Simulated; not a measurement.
# Sn2S2Ni3, r2SCAN +U: a self-consistent calculation at fixed positions

Program: an electronic-structure code (development build), plane waves with its own PAW datasets. The cell matches entry 1539799 of the Crystallography Open Database, at 0.973 times its volume per atom.

## Input

Lengths are in Å, energies in eV and positions fractional. Keys for the starting density, mixing and convergence are left out.

```yaml
crystal:
  lattice:
    - [2.70667941, 1.56270116, 4.35790247]
    - [-2.70667941, 1.56270116, 4.35790247]
    - [0.0, -3.12540232, 4.35790247]
  atoms:
    - { symbol: Sn, position: [0.5, 0.5, 0.5] }
    - { symbol: S, position: [0.2178, 0.2178, 0.2178] }
    - { symbol: S, position: [0.7822, 0.7822, 0.7822] }
    - { symbol: Ni, position: [0.5, 0.5, 0.0], spin: 2.0 }
    - { symbol: Ni, position: [0.0, 0.5, 0.5], spin: 2.0 }
    - { symbol: Ni, position: [0.5, 0.0, 0.5], spin: 2.0 }
    - { symbol: Sn, position: [0.0, 0.0, 0.0] }
kpoints:
  mp_grid: { grid: [4, 4, 4], shift: [0.5, 0.5, 0.5] }
magnetization:
  spin_polarized: true
scf:
  occupations: { method: methfessel_paxton, width: 0.0146 }
hamiltonian:
  pseudopotentials: { kind: paw }
  xc: r2scan
  hubbard:
    projectors: all-electron-ortho-atomic
    sites: [{ species: Ni, l: d, u: 2.02, j: 0.94 }]
basis:
  ecutwfc: 500
```

## Result

- Free energy: -31425.9382 eV per cell, -4489.4197 eV per atom (its zero depends on the PAW datasets)
- Energy extrapolated to zero smearing: -31425.9382 eV per cell
- Valence electrons: 94
- k-points at the start of the run: 10
- Spin: collinear
- Total spin moment of the cell: about 0.2 μB

Electrons near each atom are the smooth valence density's integral over a sphere (radii in Å: Sn 1.40, S 1.32, Ni 1.38). The spheres may overlap, only waves up to 11 Å⁻¹ are summed, and the values aren't ionic charges. The spin moments are the program's own, from other spheres that don't overlap.

| Atom | Electrons | Spin moment, μB |
|---|---|---|
| Sn 1 | 12.26 | 0.00 |
| S 2 | 5.62 | 0.01 |
| S 3 | 5.62 | 0.01 |
| Ni 4 | 18.13 | 0.05 |
| Ni 5 | 18.13 | 0.05 |
| Ni 6 | 18.13 | 0.05 |
| Sn 7 | 12.28 | 0.00 |

Long-wave Fourier components of the smooth valence density, as its integral over the cell times exp(-iG·r), in electrons:

| h k l | d, Å | Re | Im |
|---|---|---|---|
| 0 0 1 | 4.413 | -14.0 | 0.00 |
| 0 1 0 | 4.413 | -14.0 | 0.00 |
| 1 0 0 | 4.413 | -14.0 | 0.00 |
| 1 1 1 | 4.358 | 42.3 | 0.00 |
| 0 1 1 | 3.810 | -2.25 | 0.00 |
| 1 0 1 | 3.810 | -2.25 | 0.00 |
| 1 1 0 | 3.810 | -2.25 | 0.00 |
| 0 1 -1 | 2.707 | 6.04 | 0.00 |
| 1 0 -1 | 2.707 | 6.04 | 0.00 |
| 1 -1 0 | 2.707 | 6.04 | 0.00 |
| 1 1 2 | 2.681 | 4.62 | 0.00 |
| 1 2 1 | 2.681 | 4.62 | 0.00 |
| 2 1 1 | 2.681 | 4.62 | 0.00 |
| 1 1 -1 | 2.307 | 35.7 | 0.00 |

This state isn't known to be the ground state.
